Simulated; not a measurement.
# Ge2Zn2Nd4O8, r2SCAN: a self-consistent calculation at fixed positions

Program: an electronic-structure code (development build), plane waves with its own PAW datasets. The cell is disordered. It was generated, and needn't be a real material.

## Input

Lengths are in Å, energies in eV and positions fractional. Keys for the starting density, mixing and convergence are left out.

```yaml
crystal:
  lattice:
    - [6.391422, 0.71718, -0.489245]
    - [-0.549733, 7.013916, 0.022329]
    - [-0.163332, 0.986214, 6.058462]
  atoms:
    - { symbol: Ge, position: [0.096158, 0.105314, 0.129237] }
    - { symbol: Ge, position: [0.241702, 0.041874, 0.523968] }
    - { symbol: Zn, position: [0.924723, 0.808527, 0.471167] }
    - { symbol: Zn, position: [0.915494, 0.262376, 0.758348] }
    - { symbol: Nd, position: [0.275271, 0.500375, 0.588482] }
    - { symbol: Nd, position: [0.577943, 0.069569, 0.208753] }
    - { symbol: Nd, position: [0.548651, 0.579154, 0.115161] }
    - { symbol: Nd, position: [0.02932, 0.734914, 0.966752] }
    - { symbol: O, position: [0.752768, 0.534462, 0.765558] }
    - { symbol: O, position: [0.239795, 0.364224, 0.012022] }
    - { symbol: O, position: [0.373992, 0.92111, 0.88578] }
    - { symbol: O, position: [0.055545, 0.362664, 0.266751] }
    - { symbol: O, position: [0.469639, 0.815582, 0.663677] }
    - { symbol: O, position: [0.893905, 0.524055, 0.386545] }
    - { symbol: O, position: [0.603651, 0.326562, 0.842645] }
    - { symbol: O, position: [0.629336, 0.676294, 0.514868] }
kpoints:
  mp_grid: { grid: [3, 3, 3], shift: [0.0, 0.5, 0.0] }
magnetization:
  spin_polarized: false
scf:
  occupations: { method: fermi_dirac }
  lower_state_search: standard
hamiltonian:
  pseudopotentials: { kind: paw }
  xc: r2scan
basis:
  ecutwfc: 500
```

## Result

- Free energy: -49165.6118 eV per cell, -3072.8507 eV per atom (its zero depends on the PAW datasets)
- Energy extrapolated to zero smearing: -49164.9156 eV per cell
- Valence electrons: 156
- k-points at the start of the run: 14
- Spin: not polarised

Electrons near each atom are the smooth valence density's integral over a sphere (radii in Å: Ge 1.40, Zn 1.40, Nd 1.40, O 0.95). The spheres may overlap, only waves up to 11 Å⁻¹ are summed, and the values aren't ionic charges.

| Atom | Electrons |
|---|---|
| Ge 1 | 13.01 |
| Ge 2 | 12.83 |
| Zn 3 | 11.32 |
| Zn 4 | 11.12 |
| Nd 5 | 11.46 |
| Nd 6 | 11.47 |
| Nd 7 | 11.48 |
| Nd 8 | 11.49 |
| O 9 | 5.49 |
| O 10 | 5.56 |
| O 11 | 5.52 |
| O 12 | 5.48 |
| O 13 | 5.47 |
| O 14 | 5.50 |
| O 15 | 5.52 |
| O 16 | 5.49 |

Long-wave Fourier components of the smooth valence density, as its integral over the cell times exp(-iG·r), in electrons:

| h k l | d, Å | Re | Im |
|---|---|---|---|
| 0 1 0 | 6.931 | -3.40 | 1.82 |
| 1 0 0 | 6.420 | 11.0 | -10.0 |
| 0 0 1 | 6.031 | -0.89 | 1.32 |
| 0 1 1 | 4.986 | -4.49 | -22.3 |
| 1 1 0 | 4.826 | -6.68 | -21.6 |
| 1 0 -1 | 4.608 | -2.54 | 3.69 |
| 1 -1 0 | 4.602 | 11.3 | -7.67 |
| 0 1 -1 | 4.211 | 1.38 | -2.61 |
| 1 0 1 | 4.211 | -4.10 | -2.59 |
| 1 -1 -1 | 4.016 | -4.23 | 13.8 |
| 1 1 1 | 3.863 | 19.3 | 13.1 |
| 1 1 -1 | 3.680 | 4.07 | -9.89 |
| 0 2 0 | 3.465 | 6.54 | -7.97 |
| 1 -1 1 | 3.382 | -2.53 | -9.70 |

This state isn't known to be the ground state.
